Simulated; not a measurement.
# GdYb2F7, r2SCAN: a self-consistent calculation at fixed positions

Program: an electronic-structure code (development build), plane waves with its own PAW datasets. The cell is a known structure type with other elements put in, at an estimated volume. It was generated, and needn't be a real material.

## Input

Lengths are in Å, energies in eV and positions fractional. Keys for the starting density, mixing and convergence are left out.

```yaml
crystal:
  lattice:
    - [6.371809, 0.0, 0.0]
    - [0.0, 4.116102, 0.0]
    - [-2.747511, 0.0, 5.648235]
  atoms:
    - { symbol: Gd, position: [0.5, 0.5, 0.0] }
    - { symbol: Yb, position: [0.1922, 0.0, 0.3088] }
    - { symbol: Yb, position: [0.8078, 0.0, 0.6912] }
    - { symbol: F, position: [0.543, 0.0, 0.329] }
    - { symbol: F, position: [0.457, 0.0, 0.671] }
    - { symbol: F, position: [0.1674, 0.0, 0.9546] }
    - { symbol: F, position: [0.8326, 0.0, 0.0454] }
    - { symbol: F, position: [0.2112, 0.5, 0.2932] }
    - { symbol: F, position: [0.7888, 0.5, 0.7068] }
    - { symbol: F, position: [0.0, 0.8928, 0.5] }
kpoints:
  mp_grid: { grid: [3, 5, 3], shift: [0.5, 0.0, 0.5] }
magnetization:
  spin_polarized: false
scf:
  occupations: { method: cold, width: 0.0351 }
  lower_state_search: standard
hamiltonian:
  pseudopotentials: { kind: paw }
  xc: r2scan
basis:
  ecutwfc: 500
```

## Result

- Free energy: -42636.3939 eV per cell, -4263.6394 eV per atom (its zero depends on the PAW datasets)
- Energy extrapolated to zero smearing: -42636.3959 eV per cell
- Valence electrons: 115
- k-points at the start of the run: 15
- Spin: not polarised

Electrons near each atom are the smooth valence density's integral over a sphere (radii in Å: Gd 1.40, Yb 1.40, F 0.96). The spheres may overlap, only waves up to 11 Å⁻¹ are summed, and the values aren't ionic charges.

| Atom | Electrons |
|---|---|
| Gd 1 | 15.70 |
| Yb 2 | 22.59 |
| Yb 3 | 22.59 |
| F 4 | 6.79 |
| F 5 | 6.79 |
| F 6 | 6.79 |
| F 7 | 6.79 |
| F 8 | 6.82 |
| F 9 | 6.82 |
| F 10 | 6.81 |

Long-wave Fourier components of the smooth valence density, as its integral over the cell times exp(-iG·r), in electrons:

| h k l | d, Å | Re | Im |
|---|---|---|---|
| 1 0 0 | 5.730 | 3.76 | 0.00 |
| 0 0 1 | 5.648 | -4.15 | 0.00 |
| 1 0 -1 | 5.363 | 27.2 | 0.00 |
| 0 1 0 | 4.116 | 42.8 | 3.96 |
| 1 0 1 | 3.355 | -47.7 | 0.00 |
| 1 1 0 | 3.343 | 20.3 | 3.69 |
| 1 -1 0 | 3.343 | 20.3 | -3.69 |
| 0 1 1 | 3.326 | -19.9 | -3.68 |
| 0 1 -1 | 3.326 | -19.9 | -3.68 |
| 1 1 -1 | 3.265 | 27.7 | -3.67 |
| 1 -1 -1 | 3.265 | 27.7 | 3.67 |
| 2 0 -1 | 3.176 | 35.7 | 0.00 |
| 1 0 -2 | 3.135 | -35.6 | 0.00 |
| 2 0 0 | 2.865 | -14.0 | 0.00 |

This state isn't known to be the ground state.
